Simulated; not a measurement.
# H4Cl4O6Mo2, a composed functional: a self-consistent calculation at fixed positions

Program: an electronic-structure code (development build), plane waves with its own PAW datasets. The cell is strained, with displaced atoms. It was generated, and needn't be a real material.

## Input

Lengths are in Å, energies in eV and positions fractional. Keys for the starting density, mixing and convergence are left out.

```yaml
crystal:
  lattice:
    - [8.875094, -0.091602, 0.146764]
    - [-0.038606, 3.924657, 0.035099]
    - [0.109922, 0.062375, 7.244569]
  atoms:
    - { symbol: H, position: [0.127524, 0.204917, 0.028302] }
    - { symbol: H, position: [0.378047, 0.771698, 0.547209] }
    - { symbol: H, position: [0.88361, 0.209501, 0.036483] }
    - { symbol: H, position: [0.615893, 0.786409, 0.533233] }
    - { symbol: Cl, position: [0.253099, 0.233634, 0.186943] }
    - { symbol: Cl, position: [0.25254, 0.76161, 0.691749] }
    - { symbol: Cl, position: [0.747363, 0.229684, 0.184267] }
    - { symbol: Cl, position: [0.752324, 0.764871, 0.702908] }
    - { symbol: O, position: [0.996341, 0.76318, 0.213138] }
    - { symbol: O, position: [0.505306, 0.232982, 0.71601] }
    - { symbol: O, position: [0.99827, 0.269616, 0.479211] }
    - { symbol: O, position: [0.505989, 0.741161, 0.982789] }
    - { symbol: O, position: [0.017555, 0.245027, 0.92451] }
    - { symbol: O, position: [0.498801, 0.732209, 0.430218] }
    - { symbol: Mo, position: [0.997065, 0.319316, 0.233517] }
    - { symbol: Mo, position: [0.493056, 0.674955, 0.753754] }
kpoints:
  mp_grid: { grid: [2, 5, 3], shift: [0.5, 0.5, 0.5] }
magnetization:
  spin_polarized: false
scf:
  occupations: { method: gaussian, width: 0.0676 }
  lower_state_search: "off"
hamiltonian:
  pseudopotentials: { kind: paw }
  xc: { exchange: rpw86, correlation: lyp }
basis:
  ecutwfc: 420
```

## Result

- Free energy: -17879.7219 eV per cell, -1117.4826 eV per atom (its zero depends on the PAW datasets)
- Energy extrapolated to zero smearing: -17879.7219 eV per cell
- Valence electrons: 96
- k-points at the start of the run: 15
- Spin: not polarised

Electrons near each atom are the smooth valence density's integral over a sphere (radii in Å: H 0.66, Cl 1.28, O 0.95, Mo 1.40). The spheres may overlap, only waves up to 11 Å⁻¹ are summed, and the values aren't ionic charges.

| Atom | Electrons |
|---|---|
| H 1 | 0.72 |
| H 2 | 0.73 |
| H 3 | 0.67 |
| H 4 | 0.65 |
| Cl 5 | 6.28 |
| Cl 6 | 6.36 |
| Cl 7 | 6.28 |
| Cl 8 | 6.23 |
| O 9 | 5.76 |
| O 10 | 5.74 |
| O 11 | 5.55 |
| O 12 | 5.68 |
| O 13 | 5.55 |
| O 14 | 5.53 |
| Mo 15 | 13.66 |
| Mo 16 | 13.89 |

Long-wave Fourier components of the smooth valence density, as its integral over the cell times exp(-iG·r), in electrons:

| h k l | d, Å | Re | Im |
|---|---|---|---|
| 1 0 0 | 8.870 | -0.28 | -0.43 |
| 0 0 1 | 7.241 | 2.38 | 0.55 |
| 1 0 1 | 5.699 | 5.29 | -29.9 |
| 1 0 -1 | 5.524 | 3.87 | 29.6 |
| 2 0 0 | 4.435 | 31.6 | 0.13 |
| 0 1 0 | 3.924 | -6.17 | -0.09 |
| 2 0 1 | 3.837 | 0.77 | -1.67 |
| 2 0 -1 | 3.729 | -0.09 | -1.25 |
| 0 0 2 | 3.620 | -21.2 | -8.07 |
| 1 -1 0 | 3.616 | 0.75 | 27.5 |
| 1 1 0 | 3.561 | 0.42 | -26.7 |
| 0 1 1 | 3.476 | -17.9 | -5.90 |
| 0 1 -1 | 3.424 | 19.0 | -5.65 |
| 1 0 2 | 3.390 | 0.21 | -2.11 |

This state isn't known to be the ground state.
